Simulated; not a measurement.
# Ni2La2In4, r2SCAN +U with spin-orbit coupling: a self-consistent calculation at fixed positions

Program: an electronic-structure code (development build), plane waves with its own PAW datasets. The cell is a known structure type with other elements put in, at an estimated volume. It was generated, and needn't be a real material.

## Input

Lengths are in Å, energies in eV and positions fractional. Keys for the starting density, mixing and convergence are left out.

```yaml
crystal:
  lattice:
    - [4.431526, 0.0, 0.0]
    - [2.215763, -5.070746, 0.0]
    - [0.0, 0.0, -7.86146]
  atoms:
    - { symbol: Ni, position: [0.78927, 0.42146, 0.75], spin: 2, spin_axis: [1.0, 0.0, 0.0] }
    - { symbol: Ni, position: [0.21073, 0.57854, 0.25], spin: 2, spin_axis: [1.0, 0.0, 0.0] }
    - { symbol: La, position: [0.06437, 0.87126, 0.75] }
    - { symbol: La, position: [0.93563, 0.12874, 0.25] }
    - { symbol: In, position: [0.35174, 0.29652, 0.94903] }
    - { symbol: In, position: [0.64826, 0.70348, 0.44903] }
    - { symbol: In, position: [0.64826, 0.70348, 0.05097] }
    - { symbol: In, position: [0.35174, 0.29652, 0.55097] }
kpoints:
  mp_grid: { grid: [5, 4, 3], shift: [0.0, 0.0, 0.5] }
magnetization:
  noncollinear: true
  spin_orbit: true
scf:
  occupations: { method: fermi_dirac, width: 0.0684 }
hamiltonian:
  pseudopotentials: { kind: paw_fr }
  xc: r2scan
  hubbard:
    projectors: all-electron-ortho-atomic
    sites: [{ species: Ni, l: d, u_eff: 4.41 }]
basis:
  ecutwfc: 500
```

## Result

- Free energy: -46597.6513 eV per cell, -5824.7064 eV per atom (its zero depends on the PAW datasets)
- Energy extrapolated to zero smearing: -46597.6045 eV per cell
- Valence electrons: 110
- k-points at the start of the run: 22
- Spin: spinor wavefunctions
- Total spin moment of the cell: about (0.4, 0.0, 0.0) μB

Electrons near each atom are the smooth valence density's integral over a sphere (radii in Å: Ni 1.38, La 1.40, In 1.40). The spheres may overlap, only waves up to 11 Å⁻¹ are summed, and the values aren't ionic charges. The spin moments are the program's own, under a smooth weight round each atom that overlaps its neighbours', so an atom can show some of a neighbour's spin and they needn't add up to the total.

| Atom | Electrons | Spin moment (x, y, z), μB |
|---|---|---|
| Ni 1 | 17.70 | 0.01, 0.00, 0.00 |
| Ni 2 | 17.70 | 0.01, 0.00, 0.00 |
| La 3 | 8.24 | 0.04, 0.00, 0.00 |
| La 4 | 8.24 | 0.04, 0.00, 0.00 |
| In 5 | 11.56 | 0.01, 0.00, 0.00 |
| In 6 | 11.56 | 0.01, 0.00, 0.00 |
| In 7 | 11.56 | 0.01, 0.00, 0.00 |
| In 8 | 11.56 | 0.01, 0.00, 0.00 |

Eigenvalues of the Hubbard occupation matrices (spin and orbital together):

- Ni 1 3d: 0.87 0.87 0.89 0.89 0.91 0.92 0.93 0.93 0.94 0.94
- Ni 2 3d: 0.87 0.87 0.89 0.89 0.91 0.92 0.93 0.93 0.94 0.94

Long-wave Fourier components of the smooth valence density, as its integral over the cell times exp(-iG·r), in electrons:

| h k l | d, Å | Re | Im |
|---|---|---|---|
| 0 1 0 | 5.071 | -30.6 | 0.00 |
| 0 1 1 | 4.261 | 17.3 | 0.00 |
| 0 1 -1 | 4.261 | -17.3 | 0.00 |
| 1 0 0 | 4.061 | -3.94 | 0.00 |
| 1 1 0 | 4.061 | -3.95 | 0.00 |
| 0 0 2 | 3.931 | -12.6 | 0.00 |
| 1 0 1 | 3.608 | -15.9 | 0.00 |
| 1 0 -1 | 3.608 | 15.9 | 0.00 |
| 1 1 1 | 3.608 | 15.9 | 0.00 |
| 1 1 -1 | 3.608 | -15.9 | 0.00 |
| 0 1 2 | 3.107 | 11.7 | 0.00 |
| 0 1 -2 | 3.107 | 11.7 | 0.00 |
| 1 0 2 | 2.824 | -26.7 | 0.00 |
| 1 0 -2 | 2.824 | -26.7 | 0.00 |

This state isn't known to be the ground state.
